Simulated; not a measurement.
# Bi2O4Br2Sr2, LDA: a self-consistent calculation at fixed positions

Program: an electronic-structure code (development build), plane waves with its own PAW datasets. The cell is strained, with displaced atoms. It was generated, and needn't be a real material.

## Input

Lengths are in Å, energies in eV and positions fractional. Keys for the starting density, mixing and convergence are left out.

```yaml
crystal:
  lattice:
    - [5.769012, 0.013346, -0.024595]
    - [2.869668, -6.352594, 0.02148]
    - [0.024077, 0.029741, -5.641552]
  atoms:
    - { symbol: Bi, position: [0.098239, 0.846529, 0.750755] }
    - { symbol: Bi, position: [0.916415, 0.157769, 0.262524] }
    - { symbol: O, position: [0.219605, 0.017101, 0.003627] }
    - { symbol: O, position: [0.759801, 0.012736, 0.507321] }
    - { symbol: O, position: [0.740772, 0.008205, 0.015073] }
    - { symbol: O, position: [0.24747, 0.999911, 0.504051] }
    - { symbol: Br, position: [0.723531, 0.504082, 0.752496] }
    - { symbol: Br, position: [0.259438, 0.499461, 0.247274] }
    - { symbol: Sr, position: [0.385208, 0.204496, 0.750382] }
    - { symbol: Sr, position: [0.603184, 0.788403, 0.269059] }
kpoints:
  mp_grid: { grid: [4, 3, 3], shift: [0.5, 0.5, 0.0] }
magnetization:
  spin_polarized: false
scf:
  occupations: { method: fermi_dirac, width: 0.0358 }
  lower_state_search: "off"
hamiltonian:
  pseudopotentials: { kind: paw }
  xc: lda
basis:
  ecutwfc: 420
```

## Result

- Free energy: -38678.6212 eV per cell, -3867.8621 eV per atom (its zero depends on the PAW datasets)
- Energy extrapolated to zero smearing: -38678.6212 eV per cell
- Valence electrons: 88
- k-points at the start of the run: 18
- Spin: not polarised

Electrons near each atom are the smooth valence density's integral over a sphere (radii in Å: Bi 1.40, O 0.95, Br 1.40, Sr 1.40). The spheres may overlap, only waves up to 11 Å⁻¹ are summed, and the values aren't ionic charges.

| Atom | Electrons |
|---|---|
| Bi 1 | 12.82 |
| Bi 2 | 12.89 |
| O 3 | 5.67 |
| O 4 | 5.66 |
| O 5 | 5.60 |
| O 6 | 5.69 |
| Br 7 | 6.06 |
| Br 8 | 6.06 |
| Sr 9 | 8.15 |
| Sr 10 | 8.10 |

Long-wave Fourier components of the smooth valence density, as the integral over the cell of the density times exp(-iG·r), in electrons:

| h k l | d, Å | Re | Im |
|---|---|---|---|
| 0 1 0 | 6.359 | 29.5 | -1.37 |
| 0 0 1 | 5.641 | -1.58 | -0.18 |
| 1 0 0 | 5.263 | 8.10 | -1.23 |
| 1 1 0 | 5.245 | 11.7 | -1.89 |
| 0 1 -1 | 4.242 | 4.25 | -0.77 |
| 0 1 1 | 4.198 | -5.73 | -0.15 |
| 1 0 1 | 3.872 | 10.3 | -1.42 |
| 1 1 1 | 3.848 | -6.65 | 1.33 |
| 1 1 -1 | 3.835 | 5.63 | 0.49 |
| 1 0 -1 | 3.825 | -9.84 | -0.11 |
| 1 -1 0 | 3.424 | 6.35 | 0.30 |
| 1 2 0 | 3.409 | 7.39 | -0.02 |
| 0 2 0 | 3.179 | 9.87 | -2.59 |
| 1 -1 1 | 2.945 | 30.1 | -0.94 |

This state isn't known to be the ground state.
